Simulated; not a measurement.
# Ge2Br8, PBE: a self-consistent calculation at fixed positions

Program: an electronic-structure code (development build), plane waves with its own PAW datasets. The cell is a known structure type with other elements put in, then strained and with its atoms displaced. It was generated, and needn't be a real material.

## Input

Lengths are in Å, energies in eV and positions fractional. Keys for the starting density, mixing and convergence are left out.

```yaml
crystal:
  lattice:
    - [0.020893, 5.391195, 0.02679]
    - [2.685974, -2.658301, 5.352986]
    - [7.889299, 2.6994, -5.309761]
  atoms:
    - { symbol: Ge, position: [0.305755, 0.749261, 0.75108] }
    - { symbol: Ge, position: [0.72254, 0.219089, 0.25389] }
    - { symbol: Br, position: [0.883723, 0.469176, 0.68394] }
    - { symbol: Br, position: [0.119097, 0.029749, 0.783686] }
    - { symbol: Br, position: [0.130721, 0.576836, 0.314251] }
    - { symbol: Br, position: [0.785014, 0.89216, 0.223367] }
    - { symbol: Br, position: [0.426904, 0.718935, 0.949196] }
    - { symbol: Br, position: [0.687991, 0.831118, 0.529775] }
    - { symbol: Br, position: [0.627631, 0.328273, 0.035499] }
    - { symbol: Br, position: [0.370523, 0.164116, 0.438645] }
kpoints:
  mp_grid: { grid: [4, 3, 2], shift: [0.0, 0.5, 0.5] }
magnetization:
  spin_polarized: false
scf:
  occupations: { method: fermi_dirac }
  lower_state_search: "off"
hamiltonian:
  pseudopotentials: { kind: paw }
  xc: pbe
basis:
  ecutwfc: 420
```

## Result

- Free energy: -30859.0574 eV per cell, -3085.9057 eV per atom (its zero depends on the PAW datasets)
- Energy extrapolated to zero smearing: -30859.0563 eV per cell
- Valence electrons: 84
- k-points at the start of the run: 12
- Spin: not polarised

Electrons near each atom are the smooth valence density's integral over a sphere (radii in Å: Ge 1.40, Br 1.40). The spheres may overlap, only waves up to 11 Å⁻¹ are summed, and the values aren't ionic charges.

| Atom | Electrons |
|---|---|
| Ge 1 | 12.90 |
| Ge 2 | 12.99 |
| Br 3 | 6.01 |
| Br 4 | 6.05 |
| Br 5 | 5.97 |
| Br 6 | 6.10 |
| Br 7 | 6.03 |
| Br 8 | 5.99 |
| Br 9 | 5.95 |
| Br 10 | 6.11 |

Long-wave Fourier components of the smooth valence density, as its integral over the cell times exp(-iG·r), in electrons:

| h k l | d, Å | Re | Im |
|---|---|---|---|
| 0 0 1 | 9.430 | -2.81 | -0.66 |
| 0 1 0 | 5.956 | 3.52 | 4.79 |
| 0 1 -1 | 5.355 | 18.8 | 2.11 |
| 1 0 0 | 4.835 | -7.27 | 3.97 |
| 1 -1 1 | 4.796 | -1.02 | 2.23 |
| 0 1 1 | 4.767 | -23.5 | -1.84 |
| 1 0 1 | 4.716 | 18.7 | 1.08 |
| 0 0 2 | 4.715 | -22.3 | 3.43 |
| 1 -1 0 | 4.670 | -21.6 | 2.93 |
| 1 0 -1 | 3.981 | -25.2 | -0.86 |
| 1 -1 2 | 3.966 | 19.9 | -4.82 |
| 0 1 -2 | 3.952 | -1.95 | -4.13 |
| 1 0 2 | 3.789 | 1.10 | -0.69 |
| 1 -1 -1 | 3.760 | -1.34 | -0.62 |

This state isn't known to be the ground state.
